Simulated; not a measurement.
# Pd2Gd3Mg3, r2SCAN: a self-consistent calculation at fixed positions

Program: an electronic-structure code (development build), plane waves with its own PAW datasets. The cell is a crystal's, with a point defect. It was generated, and needn't be a real material.

## Input

Lengths are in Å, energies in eV and positions fractional. Keys for the starting density, mixing and convergence are left out.

```yaml
crystal:
  lattice:
    - [7.542939, 0.157269, -0.056274]
    - [-3.635271, 6.520145, 0.045899]
    - [-0.030316, 0.011049, 4.064656]
  atoms:
    - { symbol: Pd, position: [0.674188, 0.32893, 0.478579] }
    - { symbol: Gd, position: [0.415575, 0.004353, 0.006279] }
    - { symbol: Gd, position: [0.593035, 0.583899, 0.005799] }
    - { symbol: Gd, position: [0.995257, 0.404112, 0.99714] }
    - { symbol: Pd, position: [0.998352, 0.978476, 0.998536] }
    - { symbol: Mg, position: [0.744633, 0.998856, 0.47587] }
    - { symbol: Mg, position: [0.244393, 0.24302, 0.49845] }
    - { symbol: Mg, position: [0.003177, 0.757777, 0.477115] }
kpoints:
  mp_grid: { grid: [3, 3, 5], shift: [0.0, 0.0, 0.0] }
magnetization:
  spin_polarized: false
scf:
  occupations: { method: fermi_dirac, width: 0.1071 }
  lower_state_search: standard
hamiltonian:
  pseudopotentials: { kind: paw }
  xc: r2scan
basis:
  ecutwfc: 500
```

## Result

- Free energy: -47769.1619 eV per cell, -5971.1452 eV per atom (its zero depends on the PAW datasets)
- Energy extrapolated to zero smearing: -47768.9333 eV per cell
- Valence electrons: 120
- k-points at the start of the run: 23
- Spin: not polarised

Electrons near each atom are the smooth valence density's integral over a sphere (radii in Å: Pd 1.40, Gd 1.40, Mg 1.40). The spheres may overlap, only waves up to 11 Å⁻¹ are summed, and the values aren't ionic charges.

| Atom | Electrons |
|---|---|
| Pd 1 | 17.37 |
| Gd 2 | 15.82 |
| Gd 3 | 15.81 |
| Gd 4 | 15.82 |
| Pd 5 | 17.37 |
| Mg 6 | 9.00 |
| Mg 7 | 8.95 |
| Mg 8 | 9.05 |

Long-wave Fourier components of the smooth valence density, as its integral over the cell times exp(-iG·r), in electrons:

| h k l | d, Å | Re | Im |
|---|---|---|---|
| 1 0 0 | 6.665 | 7.06 | 15.8 |
| 0 1 0 | 6.594 | 7.59 | -13.6 |
| 1 -1 0 | 6.430 | 5.30 | -16.3 |
| 0 0 1 | 4.064 | 15.1 | -5.00 |
| 1 1 0 | 3.868 | 4.21 | -7.95 |
| 2 -1 0 | 3.769 | 4.75 | 5.50 |
| 1 -2 0 | 3.731 | 2.54 | -13.7 |
| 1 0 -1 | 3.486 | 0.72 | -10.9 |
| 0 1 1 | 3.469 | 2.61 | 11.4 |
| 1 -1 -1 | 3.460 | 6.29 | 7.61 |
| 1 0 1 | 3.454 | 5.90 | -9.21 |
| 0 1 -1 | 3.451 | 3.03 | 12.4 |
| 1 -1 1 | 3.411 | 2.74 | 9.15 |
| 2 0 0 | 3.332 | 19.4 | -11.1 |

This state isn't known to be the ground state.
